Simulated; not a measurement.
# Cu2S2Fe2O2, PBE +U: a self-consistent calculation at fixed positions

Program: an electronic-structure code (development build), plane waves with its own PAW datasets. The cell is strained, with displaced atoms. It was generated, and needn't be a real material.

## Input

Lengths are in Å, energies in eV and positions fractional. Keys for the starting density, mixing and convergence are left out.

```yaml
crystal:
  lattice:
    - [4.050895, -0.083682, 0.127905]
    - [-0.083682, 3.809731, 0.027398]
    - [0.289317, 0.061973, 8.51909]
  atoms:
    - { symbol: Cu, position: [0.720425, 0.218989, 0.486658], spin: 1.0 }
    - { symbol: Cu, position: [0.236472, 0.736246, 0.498997], spin: -1.0 }
    - { symbol: S, position: [0.233278, 0.304934, 0.330629] }
    - { symbol: S, position: [0.721388, 0.782265, 0.667656] }
    - { symbol: Fe, position: [0.256193, 0.711206, 0.98973], spin: 4.0 }
    - { symbol: Fe, position: [0.727605, 0.224852, 0.000196], spin: -4.0 }
    - { symbol: O, position: [0.256173, 0.226643, 0.897963] }
    - { symbol: O, position: [0.790227, 0.732449, 0.090771] }
kpoints:
  mp_grid: { grid: [5, 5, 2], shift: [0.5, 0.0, 0.0] }
magnetization:
  spin_polarized: true
scf:
  occupations: { method: gaussian, width: 0.0302 }
hamiltonian:
  pseudopotentials: { kind: paw }
  xc: pbe
  hubbard:
    projectors: atomic
    sites:
      - { species: Cu, l: d, u_eff: 4.6 }
      - { species: Fe, l: d, u_eff: 4.61 }
    double_counting: amf
basis:
  ecutwfc: 420
```

## Result

- Free energy: -25151.4144 eV per cell, -3143.9268 eV per atom (its zero depends on the PAW datasets)
- Energy extrapolated to zero smearing: -25151.4128 eV per cell
- Valence electrons: 94
- k-points at the start of the run: 26
- Spin: collinear
- Total spin moment of the cell: about -0.7 μB

Electrons near each atom are the smooth valence density's integral over a sphere (radii in Å: Cu 1.40, S 1.32, Fe 1.40, O 0.95). The spheres may overlap, only waves up to 11 Å⁻¹ are summed, and the values aren't ionic charges. The spin moments are the program's own, from other spheres that don't overlap.

| Atom | Electrons | Spin moment, μB |
|---|---|---|
| Cu 1 | 18.49 | -0.13 |
| Cu 2 | 18.52 | -0.13 |
| S 3 | 5.27 | -0.10 |
| S 4 | 5.20 | -0.12 |
| Fe 5 | 15.36 | 0.00 |
| Fe 6 | 15.24 | -0.03 |
| O 7 | 5.61 | -0.05 |
| O 8 | 5.61 | -0.04 |

Long-wave Fourier components of the smooth valence density, as its integral over the cell times exp(-iG·r), in electrons:

| h k l | d, Å | Re | Im |
|---|---|---|---|
| 0 0 1 | 8.505 | -1.93 | -0.37 |
| 0 0 2 | 4.252 | 58.1 | 4.80 |
| 1 0 0 | 4.041 | -3.10 | -0.55 |
| 0 1 0 | 3.807 | 0.34 | 0.20 |
| 1 0 1 | 3.747 | 2.04 | -1.23 |
| 1 0 -1 | 3.560 | -1.52 | 1.61 |
| 0 1 1 | 3.496 | -4.07 | 1.44 |
| 0 1 -1 | 3.453 | -0.65 | -2.17 |
| 1 0 2 | 3.031 | 9.14 | -0.83 |
| 0 1 2 | 2.860 | 13.4 | 0.78 |
| 1 0 -2 | 2.837 | -14.1 | 1.21 |
| 0 0 3 | 2.835 | -3.53 | -1.88 |
| 1 -1 0 | 2.833 | -37.1 | 2.96 |
| 0 1 -2 | 2.813 | -11.7 | 0.63 |

This state isn't known to be the ground state.
